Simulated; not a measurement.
# NiMn, PBE: a self-consistent calculation at fixed positions

Program: an electronic-structure code (development build), plane waves with its own PAW datasets. The cell is a known structure type with other elements put in, at an estimated volume. It was generated, and needn't be a real material.

## Input

Lengths are in Å, energies in eV and positions fractional. Keys for the starting density, mixing and convergence are left out.

```yaml
crystal:
  lattice:
    - [2.98969113, 0.0, 0.0]
    - [0.0, 2.98969113, 0.0]
    - [0.0, 0.0, 2.98969113]
  atoms:
    - { symbol: Ni, position: [0.0, 0.0, 0.0], spin: 1.35, spin_axis: [0.0, 0.0, 1.0] }
    - { symbol: Mn, position: [0.5, 0.5, 0.5], spin: 3.03, spin_axis: [0.86603, 0.0, 0.5] }
kpoints:
  mp_grid: { grid: [6, 6, 6], shift: [0.5, 0.5, 0.5] }
magnetization:
  noncollinear: true
  spin_orbit: false
scf:
  occupations: { method: fermi_dirac, width: 0.0909 }
hamiltonian:
  pseudopotentials: { kind: paw }
  xc: pbe
basis:
  ecutwfc: 420
```

## Result

The moments were held by a constraint that the input above leaves out: spin_locking {"lock_directions": true}.

- Free energy: -9738.4195 eV per cell, -4869.2097 eV per atom (its zero depends on the PAW datasets)
- Energy extrapolated to zero smearing: -9738.3895 eV per cell
- Valence electrons: 33
- k-points at the start of the run: 10
- Spin: spinor wavefunctions
- Total spin moment of the cell: about (3.3, 0.0, 2.4) μB

Electrons near each atom are the smooth valence density's integral over a sphere (radii in Å: Ni 1.38, Mn 1.40). The spheres may overlap, only waves up to 11 Å⁻¹ are summed, and the values aren't ionic charges. The spin moments are the program's own, under a smooth weight round each atom that overlaps its neighbours', so an atom can show some of a neighbour's spin and they needn't add up to the total.

| Atom | Electrons | Spin moment (x, y, z), μB |
|---|---|---|
| Ni 1 | 17.70 | 0.08, 0.00, 0.62 |
| Mn 2 | 14.41 | 2.97, 0.00, 1.71 |

Long-wave Fourier components of the smooth valence density, as its integral over the cell times exp(-iG·r), in electrons:

| h k l | d, Å | Re | Im |
|---|---|---|---|
| 0 0 1 | 2.990 | 3.25 | 0.00 |
| 0 1 0 | 2.990 | 3.25 | 0.00 |
| 1 0 0 | 2.990 | 3.25 | 0.00 |
| 0 1 1 | 2.114 | 18.8 | 0.00 |
| 0 1 -1 | 2.114 | 18.8 | 0.00 |
| 1 0 1 | 2.114 | 18.8 | 0.00 |
| 1 0 -1 | 2.114 | 18.8 | 0.00 |
| 1 1 0 | 2.114 | 18.8 | 0.00 |
| 1 -1 0 | 2.114 | 18.8 | 0.00 |
| 1 1 1 | 1.726 | 2.74 | 0.00 |
| 1 1 -1 | 1.726 | 2.74 | 0.00 |
| 1 -1 1 | 1.726 | 2.74 | 0.00 |
| 1 -1 -1 | 1.726 | 2.74 | 0.00 |
| 0 0 2 | 1.495 | 13.0 | 0.00 |
